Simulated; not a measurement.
# CoTl3, HSE06 with spin-orbit coupling: a self-consistent calculation at fixed positions

Program: an electronic-structure code (development build), plane waves with its own PAW datasets. The cell is a known structure type with other elements put in, at an estimated volume. It was generated, and needn't be a real material.

## Input

Lengths are in Å, energies in eV and positions fractional. Keys for the starting density, mixing and convergence are left out.

```yaml
crystal:
  lattice:
    - [4.620218, 0.0, 0.0]
    - [0.0, 4.620218, 0.0]
    - [0.0, 0.0, 4.620218]
  atoms:
    - { symbol: Co, position: [0.0, 0.0, 0.0], spin: 3, spin_axis: [0.0, 0.0, 1.0] }
    - { symbol: Tl, position: [0.0, 0.5, 0.5] }
    - { symbol: Tl, position: [0.5, 0.0, 0.5] }
    - { symbol: Tl, position: [0.5, 0.5, 0.0] }
kpoints:
  mp_grid: { grid: [4, 4, 4], shift: [0, 0, 0] }
magnetization:
  noncollinear: true
  spin_orbit: true
scf:
  occupations: { method: fermi_dirac, width: 0.0405 }
hamiltonian:
  pseudopotentials: { kind: paw_fr }
  xc: hse06
basis:
  ecutwfc: 420
```

## Result

- Free energy: -39493.4200 eV per cell, -9873.3550 eV per atom (its zero depends on the PAW datasets)
- Energy extrapolated to zero smearing: -39493.4177 eV per cell
- Valence electrons: 56
- k-points at the start of the run: 18
- Spin: spinor wavefunctions
- Total spin moment of the cell: about (0.0, 0.0, 2.0) μB

Electrons near each atom are the smooth valence density's integral over a sphere (radii in Å: Co 1.39, Tl 1.40). The spheres may overlap, only waves up to 11 Å⁻¹ are summed, and the values aren't ionic charges. The spin moments are the program's own, under a smooth weight round each atom that overlaps its neighbours', so an atom can show some of a neighbour's spin and they needn't add up to the total.

| Atom | Electrons | Spin moment (x, y, z), μB |
|---|---|---|
| Co 1 | 15.90 | 0.00, 0.00, 1.88 |
| Tl 2 | 11.28 | 0.00, 0.00, -0.01 |
| Tl 3 | 11.28 | 0.00, 0.00, -0.01 |
| Tl 4 | 11.28 | 0.00, 0.00, 0.00 |

Long-wave Fourier components of the smooth valence density, as its integral over the cell times exp(-iG·r), in electrons:

| h k l | d, Å | Re | Im |
|---|---|---|---|
| 0 0 1 | 4.620 | 5.06 | 0.00 |
| 0 1 0 | 4.620 | 5.06 | 0.00 |
| 1 0 0 | 4.620 | 5.06 | 0.00 |
| 0 1 1 | 3.267 | 5.52 | 0.00 |
| 0 1 -1 | 3.267 | 5.52 | 0.00 |
| 1 0 1 | 3.267 | 5.52 | 0.00 |
| 1 0 -1 | 3.267 | 5.52 | 0.00 |
| 1 1 0 | 3.267 | 5.52 | 0.00 |
| 1 -1 0 | 3.267 | 5.51 | 0.00 |
| 1 1 1 | 2.667 | 29.8 | 0.00 |
| 1 1 -1 | 2.667 | 29.8 | 0.00 |
| 1 -1 1 | 2.667 | 29.8 | 0.00 |
| 1 -1 -1 | 2.667 | 29.8 | 0.00 |
| 0 0 2 | 2.310 | 25.5 | 0.00 |

This state isn't known to be the ground state.
